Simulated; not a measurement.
# Sb8Os4, PBE: a self-consistent calculation at fixed positions

Program: an electronic-structure code (development build), plane waves with its own PAW datasets. The cell is a slab in vacuum. It was generated, and needn't be a real material.

## Input

Lengths are in Å, energies in eV and positions fractional. Keys for the starting density, mixing and convergence are left out.

```yaml
crystal:
  lattice:
    - [7.419889, 0.0, 0.0]
    - [-1.36472, -6.647767, 0.0]
    - [0.0, 0.0, 21.84320438]
  atoms:
    - { symbol: Sb, position: [0.344443, 0.19149, 0.38913705] }
    - { symbol: Sb, position: [0.213151, 0.387987, 0.50883093] }
    - { symbol: Sb, position: [0.526515, 0.950443, 0.46236585] }
    - { symbol: Sb, position: [0.421939, 0.153843, 0.5845931] }
    - { symbol: Sb, position: [0.022446, 0.862617, 0.47914918] }
    - { symbol: Sb, position: [0.881115, 0.049468, 0.60500882] }
    - { symbol: Sb, position: [0.724996, 0.529625, 0.49104664] }
    - { symbol: Sb, position: [0.616982, 0.72527, 0.61086296] }
    - { symbol: Os, position: [0.875691, 0.18372, 0.4896645] }
    - { symbol: Os, position: [0.755716, 0.376051, 0.60899111] }
    - { symbol: Os, position: [0.450631, 0.529961, 0.42434948] }
    - { symbol: Os, position: [0.29358, 0.760474, 0.54589852] }
kpoints:
  mp_grid: { grid: [3, 3, 1], shift: [0.0, 0.5, 0.0] }
magnetization:
  spin_polarized: false
scf:
  occupations: { method: methfessel_paxton, width: 0.0471 }
  lower_state_search: "off"
hamiltonian:
  pseudopotentials: { kind: paw }
  xc: pbe
efield:
  axis: 3
  dipole_correction: true
  amplitude: 0.238
basis:
  ecutwfc: 420
```

## Result

- Free energy: -97402.7722 eV per cell, -8116.8977 eV per atom (its zero depends on the PAW datasets)
- Energy extrapolated to zero smearing: -97402.7718 eV per cell
- Valence electrons: 184
- k-points at the start of the run: 5
- Spin: not polarised

Electrons near each atom are the smooth valence density's integral over a sphere (radii in Å: Sb 1.40, Os 1.40). The spheres may overlap, only waves up to 11 Å⁻¹ are summed, and the values aren't ionic charges.

| Atom | Electrons |
|---|---|
| Sb 1 | 13.22 |
| Sb 2 | 13.27 |
| Sb 3 | 13.14 |
| Sb 4 | 13.03 |
| Sb 5 | 13.12 |
| Sb 6 | 13.23 |
| Sb 7 | 13.21 |
| Sb 8 | 13.13 |
| Os 9 | 14.76 |
| Os 10 | 14.65 |
| Os 11 | 14.92 |
| Os 12 | 14.73 |

Long-wave Fourier components of the smooth valence density, as its integral over the cell times exp(-iG·r), in electrons:

| h k l | d, Å | Re | Im |
|---|---|---|---|
| 0 0 1 | 21.843 | -163 | 17.3 |
| 0 0 2 | 10.922 | 110 | -24.9 |
| 0 0 3 | 7.281 | -49.1 | 18.5 |
| 1 0 0 | 7.268 | -25.4 | 7.44 |
| 1 0 1 | 6.896 | -0.13 | 0.28 |
| 1 0 -1 | 6.896 | 39.5 | -9.51 |
| 0 1 0 | 6.648 | 3.49 | -12.3 |
| 0 1 1 | 6.360 | -5.31 | 12.0 |
| 0 1 -1 | 6.360 | 0.20 | 5.76 |
| 1 0 2 | 6.051 | 22.1 | -9.78 |
| 1 0 -2 | 6.051 | -32.3 | 5.87 |
| 0 1 2 | 5.679 | 3.41 | -5.80 |
| 0 1 -2 | 5.679 | -3.09 | 5.02 |
| 1 -1 0 | 5.485 | 11.2 | 3.16 |

This state isn't known to be the ground state.
